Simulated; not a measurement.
# La, r2SCAN: a self-consistent calculation at fixed positions

Program: an electronic-structure code (development build), plane waves with its own PAW datasets. The cell is a known structure type with other elements put in, then strained and with its atoms displaced. It was generated, and needn't be a real material.

## Input

Lengths are in Å, energies in eV and positions fractional. Keys for the starting density, mixing and convergence are left out.

```yaml
crystal:
  lattice:
    - [-0.021423, 3.151871, 3.15823]
    - [3.13143, -0.035407, 3.172214]
    - [3.128345, 3.162769, -0.032321]
  atoms:
    - { symbol: La, position: [0.04461, 0.941551, 0.973342] }
kpoints:
  mp_grid: { grid: [5, 5, 5], shift: [0.0, 0.0, 0.0] }
magnetization:
  spin_polarized: false
scf:
  occupations: { method: tetrahedron }
  lower_state_search: "off"
hamiltonian:
  pseudopotentials: { kind: paw }
  xc: r2scan
basis:
  ecutwfc: 500
```

## Result

- Free energy: -6263.9090 eV per cell, -6263.9090 eV per atom (its zero depends on the PAW datasets)
- Valence electrons: 11
- k-points at the start of the run: 63
- Spin: not polarised

Electrons near each atom are the smooth valence density's integral over a sphere (radii in Å: La 1.40). The spheres may overlap, only waves up to 11 Å⁻¹ are summed, and the values aren't ionic charges.

| Atom | Electrons |
|---|---|
| La 1 | 8.02 |

Long-wave Fourier components of the smooth valence density, as its integral over the cell times exp(-iG·r), in electrons:

| h k l | d, Å | Re | Im |
|---|---|---|---|
| 0 1 0 | 3.675 | 4.83 | 1.86 |
| 0 0 1 | 3.670 | 5.10 | 0.86 |
| 1 0 0 | 3.654 | 4.94 | -1.42 |
| 1 1 1 | 3.621 | 4.91 | 1.28 |
| 1 1 0 | 3.181 | 4.26 | 0.37 |
| 1 0 1 | 3.175 | 4.23 | -0.48 |
| 0 1 1 | 3.140 | 3.61 | 2.14 |
| 0 1 -1 | 2.264 | 2.21 | 0.45 |
| 1 0 -1 | 2.241 | 1.97 | -0.94 |
| 1 -1 0 | 2.241 | 1.74 | -1.32 |
| 2 1 1 | 2.231 | 2.15 | -0.06 |
| 1 2 1 | 2.228 | 1.74 | 1.25 |
| 1 1 2 | 2.224 | 1.94 | 0.87 |
| 1 1 -1 | 1.925 | 1.22 | -0.10 |

This state isn't known to be the ground state.
